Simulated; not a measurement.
# Al2Cd4, PBE: a self-consistent calculation at fixed positions

Program: an electronic-structure code (development build), plane waves with its own PAW datasets. The cell is a known structure type with other elements put in, then strained and with its atoms displaced. It was generated, and needn't be a real material.

## Input

Lengths are in Å, energies in eV and positions fractional. Keys for the starting density, mixing and convergence are left out.

```yaml
crystal:
  lattice:
    - [0.000672, 5.453813, 0.003966]
    - [6.715295, -2.726078, -0.005822]
    - [2.911286, -0.004163, -6.187189]
  atoms:
    - { symbol: Al, position: [0.84348, 0.686187, 0.588953] }
    - { symbol: Al, position: [0.15251, 0.357209, 0.354301] }
    - { symbol: Cd, position: [0.207285, 0.325127, 0.952595] }
    - { symbol: Cd, position: [0.781408, 0.698384, 0.070833] }
    - { symbol: Cd, position: [0.589019, 0.055619, 0.708384] }
    - { symbol: Cd, position: [0.488273, 0.920608, 0.324271] }
kpoints:
  mp_grid: { grid: [4, 3, 3], shift: [0.0, 0.0, 0.0] }
magnetization:
  spin_polarized: false
scf:
  occupations: { method: fermi_dirac }
  lower_state_search: "off"
hamiltonian:
  pseudopotentials: { kind: paw }
  xc: pbe
basis:
  ecutwfc: 420
```

## Result

- Free energy: -34088.9005 eV per cell, -5681.4834 eV per atom (its zero depends on the PAW datasets)
- Energy extrapolated to zero smearing: -34088.8424 eV per cell
- Valence electrons: 86
- k-points at the start of the run: 19
- Spin: not polarised

Electrons near each atom are the smooth valence density's integral over a sphere (radii in Å: Al 1.40, Cd 1.40). The spheres may overlap, only waves up to 11 Å⁻¹ are summed, and the values aren't ionic charges.

| Atom | Electrons |
|---|---|
| Al 1 | 1.54 |
| Al 2 | 1.57 |
| Cd 3 | 18.57 |
| Cd 4 | 18.55 |
| Cd 5 | 18.55 |
| Cd 6 | 18.57 |

Long-wave Fourier components of the smooth valence density, as its integral over the cell times exp(-iG·r), in electrons:

| h k l | d, Å | Re | Im |
|---|---|---|---|
| 0 0 1 | 6.186 | 17.8 | -1.68 |
| 0 1 0 | 6.075 | 16.7 | 3.73 |
| 0 1 1 | 5.722 | 0.45 | 0.05 |
| 1 0 0 | 4.977 | -21.8 | 8.08 |
| 1 -1 0 | 4.974 | -3.54 | 13.8 |
| 1 -1 -1 | 4.259 | 36.4 | 4.00 |
| 1 0 1 | 4.254 | 17.4 | -1.67 |
| 0 1 -1 | 3.629 | -40.4 | -4.26 |
| 1 0 -1 | 3.586 | 14.7 | -3.11 |
| 1 -1 1 | 3.581 | 28.9 | -4.84 |
| 0 1 2 | 3.405 | -16.9 | 1.70 |
| 1 -2 -1 | 3.397 | -20.7 | -3.02 |
| 1 1 1 | 3.396 | -37.6 | 6.08 |
| 0 2 1 | 3.349 | -11.0 | 6.28 |

This state isn't known to be the ground state.
